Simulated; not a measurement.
# Sn5Ba10O20, a composed functional: a self-consistent calculation at fixed positions

Program: an electronic-structure code (development build), plane waves with its own PAW datasets. The cell is a slab in vacuum. It was generated, and needn't be a real material.

## Input

Lengths are in Å, energies in eV and positions fractional. Keys for the starting density, mixing and convergence are left out.

```yaml
crystal:
  lattice:
    - [4.253427, 0.0, 0.0]
    - [0.062022, 4.18106, 0.0]
    - [0.0, 0.0, 42.9007]
  atoms:
    - { symbol: Sn, position: [0.287699, 0.272786, 0.077233] }
    - { symbol: Sn, position: [0.86082, 0.787684, 0.228437] }
    - { symbol: Sn, position: [0.451081, 0.321131, 0.38158] }
    - { symbol: Sn, position: [0.031364, 0.846655, 0.533347] }
    - { symbol: Sn, position: [0.610228, 0.382868, 0.686129] }
    - { symbol: Ba, position: [0.817814, 0.782453, 0.120494] }
    - { symbol: Ba, position: [0.39731, 0.298413, 0.27302] }
    - { symbol: Ba, position: [0.970522, 0.835197, 0.42488] }
    - { symbol: Ba, position: [0.54296, 0.356093, 0.577051] }
    - { symbol: Ba, position: [0.119596, 0.880613, 0.728685] }
    - { symbol: Ba, position: [0.772269, 0.742854, 0.031621] }
    - { symbol: Ba, position: [0.336264, 0.281633, 0.18387] }
    - { symbol: Ba, position: [0.939252, 0.811417, 0.337003] }
    - { symbol: Ba, position: [0.508306, 0.341055, 0.488667] }
    - { symbol: Ba, position: [0.082687, 0.869823, 0.642586] }
    - { symbol: O, position: [0.291658, 0.758991, 0.075391] }
    - { symbol: O, position: [0.863979, 0.298759, 0.22863] }
    - { symbol: O, position: [0.433761, 0.815227, 0.381295] }
    - { symbol: O, position: [0.027002, 0.341462, 0.533944] }
    - { symbol: O, position: [0.607726, 0.881338, 0.686044] }
    - { symbol: O, position: [0.786598, 0.265643, 0.076077] }
    - { symbol: O, position: [0.358797, 0.784921, 0.228588] }
    - { symbol: O, position: [0.941591, 0.30831, 0.382227] }
    - { symbol: O, position: [0.525255, 0.852527, 0.532864] }
    - { symbol: O, position: [0.116448, 0.382784, 0.68678] }
    - { symbol: O, position: [0.261047, 0.258073, 0.030191] }
    - { symbol: O, position: [0.843695, 0.795831, 0.182099] }
    - { symbol: O, position: [0.411845, 0.319847, 0.334205] }
    - { symbol: O, position: [0.999015, 0.834862, 0.486091] }
    - { symbol: O, position: [0.573671, 0.364731, 0.637929] }
    - { symbol: O, position: [0.318024, 0.274703, 0.123206] }
    - { symbol: O, position: [0.891518, 0.804216, 0.275226] }
    - { symbol: O, position: [0.4633, 0.340784, 0.428952] }
    - { symbol: O, position: [0.048418, 0.85582, 0.580411] }
    - { symbol: O, position: [0.62444, 0.389861, 0.733307] }
kpoints:
  mp_grid: { grid: [4, 4, 1], shift: [0.5, 0.0, 0.0] }
magnetization:
  spin_polarized: false
scf:
  occupations: { method: gaussian, width: 0.0267 }
  lower_state_search: "off"
hamiltonian:
  pseudopotentials: { kind: paw }
  xc: { exchange: { rpw86: 0.8, pbe: 0.2 }, correlation: lda }
basis:
  ecutwfc: 420
```

## Result

- Free energy: -102815.3247 eV per cell, -2937.5807 eV per atom (its zero depends on the PAW datasets)
- Energy extrapolated to zero smearing: -102815.3247 eV per cell
- Valence electrons: 290
- k-points at the start of the run: 8
- Spin: not polarised

Electrons near each atom are the smooth valence density's integral over a sphere (radii in Å: Sn 1.40, Ba 1.40, O 0.95). The spheres may overlap, only waves up to 11 Å⁻¹ are summed, and the values aren't ionic charges.

| Atom | Electrons |
|---|---|
| Sn 1 | 12.78 |
| Sn 2 | 12.75 |
| Sn 3 | 12.68 |
| Sn 4 | 12.69 |
| Sn 5 | 12.68 |
| Ba 6 | 7.41 |
| Ba 7 | 7.40 |
| Ba 8 | 7.42 |
| Ba 9 | 7.41 |
| Ba 10 | 7.37 |
| Ba 11 | 7.35 |
| Ba 12 | 7.41 |
| Ba 13 | 7.40 |
| Ba 14 | 7.41 |
| Ba 15 | 7.41 |
| O 16 | 5.78 |
| O 17 | 5.78 |
| O 18 | 5.78 |
| O 19 | 5.78 |
| O 20 | 5.79 |
| O 21 | 5.76 |
| O 22 | 5.76 |
| O 23 | 5.77 |
| O 24 | 5.77 |
| O 25 | 5.77 |
| O 26 | 5.65 |
| O 27 | 5.71 |
| O 28 | 5.69 |
| O 29 | 5.69 |
| O 30 | 5.67 |
| O 31 | 5.72 |
| O 32 | 5.70 |
| O 33 | 5.70 |
| O 34 | 5.69 |
| O 35 | 5.64 |

Long-wave Fourier components of the smooth valence density, as the integral over the cell of the density times exp(-iG·r), in electrons:

| h k l | d, Å | Re | Im |
|---|---|---|---|
| 0 0 1 | 42.901 | -61.3 | -56.7 |
| 0 0 2 | 21.450 | -4.69 | -63.7 |
| 0 0 3 | 14.300 | 22.0 | -29.0 |
| 0 0 4 | 10.725 | 6.11 | 0.01 |
| 0 0 5 | 8.580 | -20.1 | -13.6 |
| 0 0 6 | 7.150 | -17.3 | -72.3 |
| 0 0 7 | 6.129 | -24.4 | 45.2 |
| 0 0 8 | 5.363 | -3.48 | 1.22 |
| 0 0 9 | 4.767 | 0.47 | 0.21 |
| 0 0 10 | 4.290 | 0.95 | -0.70 |
| 1 0 0 | 4.253 | -2.66 | -2.38 |
| 1 0 1 | 4.232 | -5.60 | -9.68 |
| 1 0 -1 | 4.232 | 4.54 | -0.44 |
| 0 1 0 | 4.181 | -5.62 | -7.69 |

This state isn't known to be the ground state.
